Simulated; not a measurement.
# Cd2Ca2S4Cs2, PBE: a self-consistent calculation at fixed positions

Program: an electronic-structure code (development build), plane waves with its own PAW datasets. The cell is a known structure type with other elements put in, at an estimated volume. It was generated, and needn't be a real material.

## Input

Lengths are in Å, energies in eV and positions fractional. Keys for the starting density, mixing and convergence are left out.

```yaml
crystal:
  lattice:
    - [6.768024, 0.0, 0.0]
    - [3.384012, -7.224688, 0.0]
    - [0.0, 0.0, -6.206293]
  atoms:
    - { symbol: Cd, position: [0.75, 0.0, 0.5] }
    - { symbol: Cd, position: [0.25, 0.0, 0.5] }
    - { symbol: Ca, position: [0.5, 0.0, 0.0] }
    - { symbol: Ca, position: [0.0, 0.0, 0.0] }
    - { symbol: S, position: [0.6087, 0.7826, 0.7119] }
    - { symbol: S, position: [0.8913, 0.2174, 0.7119] }
    - { symbol: S, position: [0.3913, 0.2174, 0.2881] }
    - { symbol: S, position: [0.1087, 0.7826, 0.2881] }
    - { symbol: Cs, position: [0.25, 0.5, 0.7719] }
    - { symbol: Cs, position: [0.75, 0.5, 0.2281] }
kpoints:
  mp_grid: { grid: [3, 3, 3], shift: [0.0, 0.5, 0.0] }
magnetization:
  spin_polarized: false
scf:
  occupations: { method: fermi_dirac }
  lower_state_search: "off"
hamiltonian:
  pseudopotentials: { kind: paw }
  xc: pbe
basis:
  ecutwfc: 420
```

## Result

- Free energy: -35099.8538 eV per cell, -3509.9854 eV per atom (its zero depends on the PAW datasets)
- Energy extrapolated to zero smearing: -35099.8390 eV per cell
- Valence electrons: 102
- k-points at the start of the run: 8
- Spin: not polarised

Electrons near each atom are the smooth valence density's integral over a sphere (radii in Å: Cd 1.40, Ca 1.40, S 1.32, Cs 1.40). The spheres may overlap, only waves up to 11 Å⁻¹ are summed, and the values aren't ionic charges.

| Atom | Electrons |
|---|---|
| Cd 1 | 18.69 |
| Cd 2 | 18.69 |
| Ca 3 | 8.80 |
| Ca 4 | 8.80 |
| S 5 | 5.35 |
| S 6 | 5.35 |
| S 7 | 5.35 |
| S 8 | 5.35 |
| Cs 9 | 6.69 |
| Cs 10 | 6.69 |

Long-wave Fourier components of the smooth valence density, as its integral over the cell times exp(-iG·r), in electrons:

| h k l | d, Å | Re | Im |
|---|---|---|---|
| 0 1 0 | 7.225 | 44.3 | 0.00 |
| 0 0 1 | 6.206 | -22.1 | 0.00 |
| 0 1 1 | 4.708 | -20.5 | 0.00 |
| 0 1 -1 | 4.708 | -20.5 | 0.00 |
| 1 0 1 | 4.361 | -0.34 | 0.00 |
| 1 0 -1 | 4.361 | 0.34 | 0.00 |
| 1 1 1 | 4.361 | 0.34 | 0.00 |
| 1 1 -1 | 4.361 | -0.34 | 0.00 |
| 0 2 0 | 3.612 | 38.3 | 0.00 |
| 2 1 0 | 3.384 | 3.85 | 0.00 |
| 1 2 1 | 3.317 | 18.2 | 0.00 |
| 1 2 -1 | 3.317 | -18.2 | 0.00 |
| 1 -1 1 | 3.317 | -18.2 | 0.00 |
| 1 -1 -1 | 3.317 | 18.2 | 0.00 |

This state isn't known to be the ground state.
